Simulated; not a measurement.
# Cr2F6, r2SCAN +U: a self-consistent calculation at fixed positions

Program: an electronic-structure code (development build), plane waves with its own PAW datasets. The cell matches entry 2102654 of the Crystallography Open Database, at 1.035 times its volume per atom.

## Input

Lengths are in Å, energies in eV and positions fractional. Keys for the starting density, mixing and convergence are left out.

```yaml
crystal:
  lattice:
    - [2.45740521, 1.41878449, 4.4613589]
    - [-2.45740521, 1.41878449, 4.4613589]
    - [0.0, -2.83756897, 4.4613589]
  atoms:
    - { symbol: Cr, position: [0.0, 0.0, 0.0], spin: 3.0 }
    - { symbol: Cr, position: [0.5, 0.5, 0.5], spin: 3.0 }
    - { symbol: F, position: [0.8838, 0.6162, 0.25] }
    - { symbol: F, position: [0.25, 0.8838, 0.6162] }
    - { symbol: F, position: [0.6162, 0.25, 0.8838] }
    - { symbol: F, position: [0.1162, 0.3838, 0.75] }
    - { symbol: F, position: [0.75, 0.1162, 0.3838] }
    - { symbol: F, position: [0.3838, 0.75, 0.1162] }
kpoints:
  mp_grid: { grid: [5, 5, 5], shift: [0.5, 0.5, 0.5] }
magnetization:
  spin_polarized: true
scf:
  occupations: { method: gaussian, width: 0.0514 }
hamiltonian:
  pseudopotentials: { kind: paw }
  xc: r2scan
  hubbard:
    projectors: all-electron-ortho-atomic
    sites: [{ species: Cr, l: d, u_eff: 4.36 }]
basis:
  ecutwfc: 500
```

## Result

- Free energy: -11627.2454 eV per cell, -1453.4057 eV per atom (its zero depends on the PAW datasets)
- Energy extrapolated to zero smearing: -11627.2454 eV per cell
- Valence electrons: 70
- k-points at the start of the run: 19
- Spin: collinear
- Total spin moment of the cell: about 6.0 μB

Electrons near each atom are the smooth valence density's integral over a sphere (radii in Å: Cr 1.40, F 0.96). The spheres may overlap, only waves up to 11 Å⁻¹ are summed, and the values aren't ionic charges. The spin moments are the program's own, from other spheres that don't overlap.

| Atom | Electrons | Spin moment, μB |
|---|---|---|
| Cr 1 | 14.00 | 2.46 |
| Cr 2 | 14.00 | 2.46 |
| F 3 | 6.80 | 0.01 |
| F 4 | 6.80 | 0.01 |
| F 5 | 6.80 | 0.01 |
| F 6 | 6.80 | 0.01 |
| F 7 | 6.80 | 0.01 |
| F 8 | 6.80 | 0.01 |

Long-wave Fourier components of the smooth valence density, as its integral over the cell times exp(-iG·r), in electrons:

| h k l | d, Å | Re | Im |
|---|---|---|---|
| 1 1 0 | 3.591 | 24.0 | 0.00 |
| 0 1 1 | 3.591 | 24.0 | 0.00 |
| 1 0 1 | 3.591 | 24.0 | 0.00 |
| 1 1 2 | 2.631 | 13.3 | 0.00 |
| 1 2 1 | 2.631 | 13.3 | 0.00 |
| 2 1 1 | 2.631 | 13.3 | 0.00 |
| 0 1 -1 | 2.457 | 1.96 | 0.00 |
| 1 0 -1 | 2.457 | 1.96 | 0.00 |
| 1 -1 0 | 2.457 | 1.96 | 0.00 |
| 2 2 2 | 2.231 | -12.1 | 0.00 |
| 0 1 2 | 2.152 | 21.5 | 0.00 |
| 0 2 1 | 2.152 | -21.5 | 0.00 |
| 1 0 2 | 2.152 | -21.5 | 0.00 |
| 1 2 0 | 2.152 | 21.5 | 0.00 |

This state isn't known to be the ground state.
